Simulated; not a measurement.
# Hg2La2, a composed functional: a self-consistent calculation at fixed positions

Program: an electronic-structure code (development build), plane waves with its own PAW datasets. The cell is strained, with displaced atoms. It was generated, and needn't be a real material.

## Input

Lengths are in Å, energies in eV and positions fractional. Keys for the starting density, mixing and convergence are left out.

```yaml
crystal:
  lattice:
    - [3.901168, -0.061849, -3.841628]
    - [-0.003273, 3.790491, 0.058576]
    - [3.955316, 0.055303, 3.895776]
  atoms:
    - { symbol: Hg, position: [0.095979, 0.011452, 0.955857] }
    - { symbol: Hg, position: [0.466617, 0.03075, 0.51123] }
    - { symbol: La, position: [0.98562, 0.496822, 0.539422] }
    - { symbol: La, position: [0.491802, 0.470317, 0.970302] }
kpoints:
  mp_grid: { grid: [2, 3, 2], shift: [0, 0, 0] }
magnetization:
  spin_polarized: false
scf:
  occupations: { method: fermi_dirac }
hamiltonian:
  pseudopotentials: { kind: paw }
  xc:
    exchange: pbe
    correlation: pbe
    exx: [{ coeff: 0.215, omega: 0.951 }, { coeff: 0.119 }]
basis:
  ecutwfc: 420
```

## Result

The hybrid ran on the mesh above. Its free energy and density were then corrected to a 4×5×3 mesh, by adding the change that a PBE run showed between the two meshes.

- Free energy: -40136.8312 eV per cell, -10034.2078 eV per atom (its zero depends on the PAW datasets)
- Valence electrons: 62
- k-points at the start of the run: 8
- Spin: not polarised

Electrons near each atom are the smooth valence density's integral over a sphere (radii in Å: Hg 1.40, La 1.40). The spheres may overlap, only waves up to 11 Å⁻¹ are summed, and the values aren't ionic charges.

| Atom | Electrons |
|---|---|
| Hg 1 | 18.81 |
| Hg 2 | 18.70 |
| La 3 | 8.21 |
| La 4 | 8.28 |

Long-wave Fourier components of the smooth valence density, as its integral over the cell times exp(-iG·r), in electrons:

| h k l | d, Å | Re | Im |
|---|---|---|---|
| 0 0 1 | 5.550 | -0.50 | 9.34 |
| 1 0 0 | 5.473 | -2.69 | -13.1 |
| 1 0 1 | 3.928 | 17.8 | -3.21 |
| 1 0 -1 | 3.867 | 12.9 | -8.53 |
| 0 1 0 | 3.789 | 18.2 | -5.06 |
| 0 1 1 | 3.160 | 0.36 | 3.53 |
| 1 -1 0 | 3.150 | -0.79 | -12.5 |
| 0 1 -1 | 3.100 | -0.85 | -1.74 |
| 1 1 0 | 3.082 | -2.91 | -7.63 |
| 0 0 2 | 2.775 | 27.6 | 4.10 |
| 1 -1 -1 | 2.749 | 24.6 | -3.09 |
| 2 0 0 | 2.737 | 21.1 | -5.11 |
| 1 -1 1 | 2.730 | 28.4 | 0.47 |
| 1 1 1 | 2.724 | 28.1 | -4.17 |

This state isn't known to be the ground state.
